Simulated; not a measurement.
# Y2Au6, PBEsol with spin-orbit coupling: a self-consistent calculation at fixed positions

Program: an electronic-structure code (development build), plane waves with its own PAW datasets. The cell is a known structure type with other elements put in, at an estimated volume. It was generated, and needn't be a real material.

## Input

Lengths are in Å, energies in eV and positions fractional. Keys for the starting density, mixing and convergence are left out.

```yaml
crystal:
  lattice:
    - [3.036534, 5.259429, 0.0]
    - [-3.036534, 5.259429, 0.0]
    - [0.0, 0.0, 4.521608]
  atoms:
    - { symbol: "Y", position: [0.3333, 0.3334, 0.25] }
    - { symbol: "Y", position: [0.6666, 0.6667, 0.75] }
    - { symbol: Au, position: [0.833, 0.833, 0.25] }
    - { symbol: Au, position: [0.167, 0.666, 0.75] }
    - { symbol: Au, position: [0.334, 0.833, 0.25] }
    - { symbol: Au, position: [0.167, 0.167, 0.75] }
    - { symbol: Au, position: [0.833, 0.334, 0.25] }
    - { symbol: Au, position: [0.666, 0.167, 0.75] }
kpoints:
  mp_grid: { grid: [4, 4, 4], shift: [0.0, 0.0, 0.5] }
magnetization:
  noncollinear: true
  spin_orbit: true
scf:
  occupations: { method: fermi_dirac, width: 0.0192 }
hamiltonian:
  pseudopotentials: { kind: paw_fr }
  xc: pbesol
basis:
  ecutwfc: 420
```

## Result

- Free energy: -85859.7908 eV per cell, -10732.4738 eV per atom (its zero depends on the PAW datasets)
- Energy extrapolated to zero smearing: -85859.7877 eV per cell
- Valence electrons: 136
- k-points at the start of the run: 14
- Spin: spinor wavefunctions, with every site's spin moment under 0.01 μB

Electrons near each atom are the smooth valence density's integral over a sphere (radii in Å: Y 1.40, Au 1.40). The spheres may overlap, only waves up to 11 Å⁻¹ are summed, and the values aren't ionic charges.

| Atom | Electrons |
|---|---|
| Y 1 | 9.07 |
| Y 2 | 9.07 |
| Au 3 | 17.97 |
| Au 4 | 17.97 |
| Au 5 | 17.97 |
| Au 6 | 17.97 |
| Au 7 | 17.97 |
| Au 8 | 17.97 |

Long-wave Fourier components of the smooth valence density, as the integral over the cell of the density times exp(-iG·r), in electrons:

| h k l | d, Å | Re | Im |
|---|---|---|---|
| 0 1 0 | 5.259 | 7.48 | 0.00 |
| 1 0 0 | 5.259 | 7.48 | 0.00 |
| 1 1 0 | 5.259 | 7.49 | 0.00 |
| 0 1 1 | 3.429 | 12.2 | 0.00 |
| 0 1 -1 | 3.429 | -12.2 | 0.00 |
| 1 0 1 | 3.429 | 12.2 | 0.00 |
| 1 0 -1 | 3.429 | -12.2 | 0.00 |
| 1 1 1 | 3.429 | -12.2 | 0.00 |
| 1 1 -1 | 3.429 | 12.2 | 0.00 |
| 1 -1 0 | 3.037 | -12.9 | 0.01 |
| 1 2 0 | 3.037 | -12.9 | 0.00 |
| 2 1 0 | 3.037 | -12.9 | 0.00 |
| 0 2 0 | 2.630 | -35.1 | 0.00 |
| 2 0 0 | 2.630 | -35.1 | 0.00 |

This state isn't known to be the ground state.
